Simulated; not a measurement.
# Ag2I6, a composed functional: a self-consistent calculation at fixed positions

Program: an electronic-structure code (development build), plane waves with its own PAW datasets. The cell is a known structure type with other elements put in, at an estimated volume. It was generated, and needn't be a real material.

## Input

Lengths are in Å, energies in eV and positions fractional. Keys for the starting density, mixing and convergence are left out.

```yaml
crystal:
  lattice:
    - [4.131048, 7.155184, 0.0]
    - [-4.131048, 7.155184, 0.0]
    - [0.0, 0.0, 4.688835]
  atoms:
    - { symbol: Ag, position: [0.3333, 0.3334, 0.25] }
    - { symbol: Ag, position: [0.6666, 0.6667, 0.75] }
    - { symbol: I, position: [0.3882, 0.9136, 0.25] }
    - { symbol: I, position: [0.0864, 0.3018, 0.75] }
    - { symbol: I, position: [0.6982, 0.3882, 0.25] }
    - { symbol: I, position: [0.6118, 0.0864, 0.75] }
    - { symbol: I, position: [0.9136, 0.6982, 0.25] }
    - { symbol: I, position: [0.3018, 0.6118, 0.75] }
kpoints:
  mp_grid: { grid: [3, 3, 4], shift: [0.0, 0.0, 0.0] }
magnetization:
  spin_polarized: false
scf:
  occupations: { method: fermi_dirac }
  lower_state_search: "off"
hamiltonian:
  pseudopotentials: { kind: paw }
  xc: { exchange: { rpw86: 0.34, rpbe: 0.66 }, correlation: lda }
basis:
  ecutwfc: 420
```

## Result

- Free energy: -60913.4078 eV per cell, -7614.1760 eV per atom (its zero depends on the PAW datasets)
- Energy extrapolated to zero smearing: -60913.1673 eV per cell
- Valence electrons: 140
- k-points at the start of the run: 15
- Spin: not polarised

Electrons near each atom are the smooth valence density's integral over a sphere (radii in Å: Ag 1.40, I 1.40). The spheres may overlap, only waves up to 11 Å⁻¹ are summed, and the values aren't ionic charges.

| Atom | Electrons |
|---|---|
| Ag 1 | 17.82 |
| Ag 2 | 17.82 |
| I 3 | 15.02 |
| I 4 | 15.02 |
| I 5 | 15.02 |
| I 6 | 15.02 |
| I 7 | 15.02 |
| I 8 | 15.02 |

Long-wave Fourier components of the smooth valence density, as its integral over the cell times exp(-iG·r), in electrons:

| h k l | d, Å | Re | Im |
|---|---|---|---|
| 0 1 0 | 7.155 | -24.3 | 0.01 |
| 1 0 0 | 7.155 | -24.3 | -0.01 |
| 1 1 0 | 7.155 | -24.3 | 0.00 |
| 1 -1 0 | 4.131 | 1.42 | 0.02 |
| 1 2 0 | 4.131 | 1.42 | -0.01 |
| 2 1 0 | 4.131 | 1.42 | 0.01 |
| 0 1 1 | 3.922 | -5.46 | 0.01 |
| 0 1 -1 | 3.922 | 5.46 | -0.01 |
| 1 0 1 | 3.922 | -5.46 | -0.01 |
| 1 0 -1 | 3.922 | 5.46 | 0.01 |
| 1 1 1 | 3.922 | 5.47 | 0.00 |
| 1 1 -1 | 3.922 | -5.47 | 0.00 |
| 0 2 0 | 3.578 | -17.8 | 0.01 |
| 2 0 0 | 3.578 | -17.8 | -0.01 |

This state isn't known to be the ground state.
